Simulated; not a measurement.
# Cr2F11Ba2N, r2SCAN: a self-consistent calculation at fixed positions

Program: an electronic-structure code (development build), plane waves with its own PAW datasets. The cell is a known structure type with other elements put in, then strained and with its atoms displaced. It was generated, and needn't be a real material.

## Input

Lengths are in Å, energies in eV and positions fractional. Keys for the starting density, mixing and convergence are left out.

```yaml
crystal:
  lattice:
    - [0.033766, 5.743343, -0.020983]
    - [5.729223, 0.033766, 0.005922]
    - [2.874112, 2.914714, -7.145391]
  atoms:
    - { symbol: Cr, position: [0.645072, 0.618949, 0.752769] }
    - { symbol: Cr, position: [0.342817, 0.381289, 0.26877] }
    - { symbol: F, position: [0.578638, 0.578113, 0.267393] }
    - { symbol: F, position: [0.577086, 0.148091, 0.27208] }
    - { symbol: F, position: [0.135298, 0.152429, 0.267217] }
    - { symbol: F, position: [0.176303, 0.609026, 0.265162] }
    - { symbol: F, position: [0.415848, 0.86735, 0.732244] }
    - { symbol: F, position: [0.392151, 0.414371, 0.739489] }
    - { symbol: F, position: [0.864293, 0.404255, 0.7315] }
    - { symbol: F, position: [0.854704, 0.870849, 0.72701] }
    - { symbol: F, position: [0.266199, 0.245301, 0.496065] }
    - { symbol: F, position: [0.755977, 0.732555, 0.482498] }
    - { symbol: F, position: [0.485535, 0.488385, 0.026407] }
    - { symbol: Ba, position: [0.74388, 0.258593, 0.493156] }
    - { symbol: Ba, position: [0.223683, 0.725396, 0.509141] }
    - { symbol: "N", position: [0.008507, 0.994025, 0.989032] }
kpoints:
  mp_grid: { grid: [4, 4, 3], shift: [0.0, 0.0, 0.0] }
magnetization:
  spin_polarized: false
scf:
  occupations: { method: tetrahedron }
  lower_state_search: "off"
hamiltonian:
  pseudopotentials: { kind: paw }
  xc: r2scan
basis:
  ecutwfc: 500
```

## Result

- Free energy: -27990.1279 eV per cell, -1749.3830 eV per atom (its zero depends on the PAW datasets)
- Valence electrons: 130
- k-points at the start of the run: 26
- Spin: not polarised

Electrons near each atom are the smooth valence density's integral over a sphere (radii in Å: Cr 1.40, F 0.96, Ba 1.40, N 1.02). The spheres may overlap, only waves up to 11 Å⁻¹ are summed, and the values aren't ionic charges.

| Atom | Electrons |
|---|---|
| Cr 1 | 14.81 |
| Cr 2 | 17.38 |
| F 3 | 6.81 |
| F 4 | 6.77 |
| F 5 | 6.78 |
| F 6 | 6.90 |
| F 7 | 6.73 |
| F 8 | 6.74 |
| F 9 | 6.80 |
| F 10 | 6.78 |
| F 11 | 6.89 |
| F 12 | 6.76 |
| F 13 | 6.81 |
| Ba 14 | 7.42 |
| Ba 15 | 7.44 |
| N 16 | 4.04 |

Long-wave Fourier components of the smooth valence density, as its integral over the cell times exp(-iG·r), in electrons:

| h k l | d, Å | Re | Im |
|---|---|---|---|
| 0 0 1 | 7.138 | -25.0 | -1.47 |
| 1 0 1 | 5.341 | -26.2 | 2.44 |
| 0 1 0 | 5.321 | -26.4 | -1.21 |
| 1 0 0 | 5.314 | -22.2 | -3.05 |
| 0 1 1 | 5.313 | -21.2 | 3.16 |
| 1 1 1 | 4.080 | 34.5 | -4.36 |
| 1 -1 0 | 4.032 | 34.2 | 0.62 |
| 1 0 2 | 3.677 | 17.7 | 0.83 |
| 0 1 -1 | 3.664 | 19.4 | -1.44 |
| 0 1 2 | 3.657 | 19.5 | -0.01 |
| 1 0 -1 | 3.651 | 20.9 | -2.30 |
| 0 0 2 | 3.569 | -36.0 | 2.91 |
| 1 1 2 | 3.548 | 4.97 | -0.66 |
| 1 1 0 | 3.537 | 5.28 | 2.78 |

This state isn't known to be the ground state.
